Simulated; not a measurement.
# Cr, r2SCAN: a self-consistent calculation at fixed positions

Program: an electronic-structure code (development build), plane waves with its own PAW datasets. The cell is a known structure type with other elements put in, at an estimated volume. It was generated, and needn't be a real material.

## Input

Lengths are in Å, energies in eV and positions fractional. Keys for the starting density, mixing and convergence are left out.

```yaml
crystal:
  lattice:
    - [-1.537712, 1.537712, 1.268563]
    - [1.537712, -1.537712, 1.268563]
    - [1.537712, 1.537712, -1.268563]
  atoms:
    - { symbol: Cr, position: [0.0, 0.0, 0.0] }
kpoints:
  mp_grid: { grid: [9, 9, 8], shift: [0.5, 0.5, 0.0] }
magnetization:
  spin_polarized: false
scf:
  occupations: { method: fermi_dirac, width: 0.1474 }
  lower_state_search: "off"
hamiltonian:
  pseudopotentials: { kind: paw }
  xc: r2scan
basis:
  ecutwfc: 500
```

## Result

- Free energy: -3382.1828 eV per cell, -3382.1828 eV per atom (its zero depends on the PAW datasets)
- Energy extrapolated to zero smearing: -3382.1428 eV per cell
- Valence electrons: 14
- k-points at the start of the run: 185
- Spin: not polarised

Electrons near each atom are the smooth valence density's integral over a sphere (radii in Å: Cr 1.40). The spheres may overlap, only waves up to 11 Å⁻¹ are summed, and the values aren't ionic charges.

| Atom | Electrons |
|---|---|
| Cr 1 | 13.89 |

Long-wave Fourier components of the smooth valence density, as its integral over the cell times exp(-iG·r), in electrons:

| h k l | d, Å | Re | Im |
|---|---|---|---|
| 0 0 1 | 2.175 | 7.15 | 0.00 |
| 1 -1 0 | 2.175 | 7.15 | 0.00 |
| 0 1 0 | 1.957 | 6.34 | 0.00 |
| 0 1 -1 | 1.957 | 6.35 | 0.00 |
| 1 0 0 | 1.957 | 6.34 | 0.00 |
| 1 0 -1 | 1.957 | 6.35 | 0.00 |
| 1 -1 1 | 1.538 | 4.61 | 0.00 |
| 1 -1 -1 | 1.538 | 4.61 | 0.00 |
| 1 1 -1 | 1.269 | 3.19 | 0.00 |
| 0 1 1 | 1.209 | 2.90 | 0.00 |
| 0 1 -2 | 1.209 | 2.90 | 0.00 |
| 1 0 1 | 1.209 | 2.90 | 0.00 |
| 1 0 -2 | 1.209 | 2.90 | 0.00 |
| 1 -2 0 | 1.209 | 2.90 | 0.00 |

This state isn't known to be the ground state.
